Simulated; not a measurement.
# Y2F2Ti2Sb2, PBE: a self-consistent calculation at fixed positions

Program: an electronic-structure code (development build), plane waves with its own PAW datasets. The cell is a known structure type with other elements put in, at an estimated volume. It was generated, and needn't be a real material.

## Input

Lengths are in Å, energies in eV and positions fractional. Keys for the starting density, mixing and convergence are left out.

```yaml
crystal:
  lattice:
    - [4.276712, 0.0, 0.0]
    - [0.0, 4.276712, 0.0]
    - [0.0, 0.0, 9.422777]
  atoms:
    - { symbol: "Y", position: [0.75, 0.75, 0.35079] }
    - { symbol: "Y", position: [0.25, 0.25, 0.64921] }
    - { symbol: F, position: [0.25, 0.75, 0.5] }
    - { symbol: F, position: [0.75, 0.25, 0.5] }
    - { symbol: Ti, position: [0.25, 0.75, 0.0], spin: 1.0 }
    - { symbol: Ti, position: [0.75, 0.25, 0.0], spin: 1.0 }
    - { symbol: Sb, position: [0.25, 0.25, 0.16604] }
    - { symbol: Sb, position: [0.75, 0.75, 0.83396] }
kpoints:
  mp_grid: { grid: [4, 4, 2], shift: [0.0, 0.0, 0.5] }
magnetization:
  spin_polarized: true
scf:
  occupations: { method: methfessel_paxton, width: 0.0465 }
hamiltonian:
  pseudopotentials: { kind: paw }
  xc: pbe
basis:
  ecutwfc: 420
```

## Result

- Free energy: -27289.1424 eV per cell, -3411.1428 eV per atom (its zero depends on the PAW datasets)
- Energy extrapolated to zero smearing: -27289.1429 eV per cell
- Valence electrons: 90
- k-points at the start of the run: 6
- Spin: collinear, with every site's spin moment under 0.01 μB

Electrons near each atom are the smooth valence density's integral over a sphere (radii in Å: Y 1.40, F 0.96, Ti 1.40, Sb 1.40). The spheres may overlap, only waves up to 11 Å⁻¹ are summed, and the values aren't ionic charges.

| Atom | Electrons |
|---|---|
| Y 1 | 8.63 |
| Y 2 | 8.63 |
| F 3 | 6.68 |
| F 4 | 6.68 |
| Ti 5 | 11.04 |
| Ti 6 | 11.04 |
| Sb 7 | 13.41 |
| Sb 8 | 13.41 |

Long-wave Fourier components of the smooth valence density, as its integral over the cell times exp(-iG·r), in electrons:

| h k l | d, Å | Re | Im |
|---|---|---|---|
| 0 0 1 | 9.423 | 11.5 | 0.00 |
| 0 0 2 | 4.711 | 15.4 | 0.00 |
| 0 1 1 | 3.894 | -7.82 | 0.00 |
| 0 1 -1 | 3.894 | 7.82 | 0.00 |
| 1 0 1 | 3.894 | -7.82 | 0.00 |
| 1 0 -1 | 3.894 | 7.82 | 0.00 |
| 0 1 2 | 3.167 | -26.5 | 0.00 |
| 0 1 -2 | 3.167 | 26.5 | 0.00 |
| 1 0 2 | 3.167 | -26.5 | 0.00 |
| 1 0 -2 | 3.167 | 26.5 | 0.00 |
| 0 0 3 | 3.141 | -4.16 | 0.00 |
| 1 1 0 | 3.024 | -2.84 | 0.00 |
| 1 -1 0 | 3.024 | 2.84 | 0.00 |
| 1 1 1 | 2.879 | 0.57 | 0.00 |

This state isn't known to be the ground state.
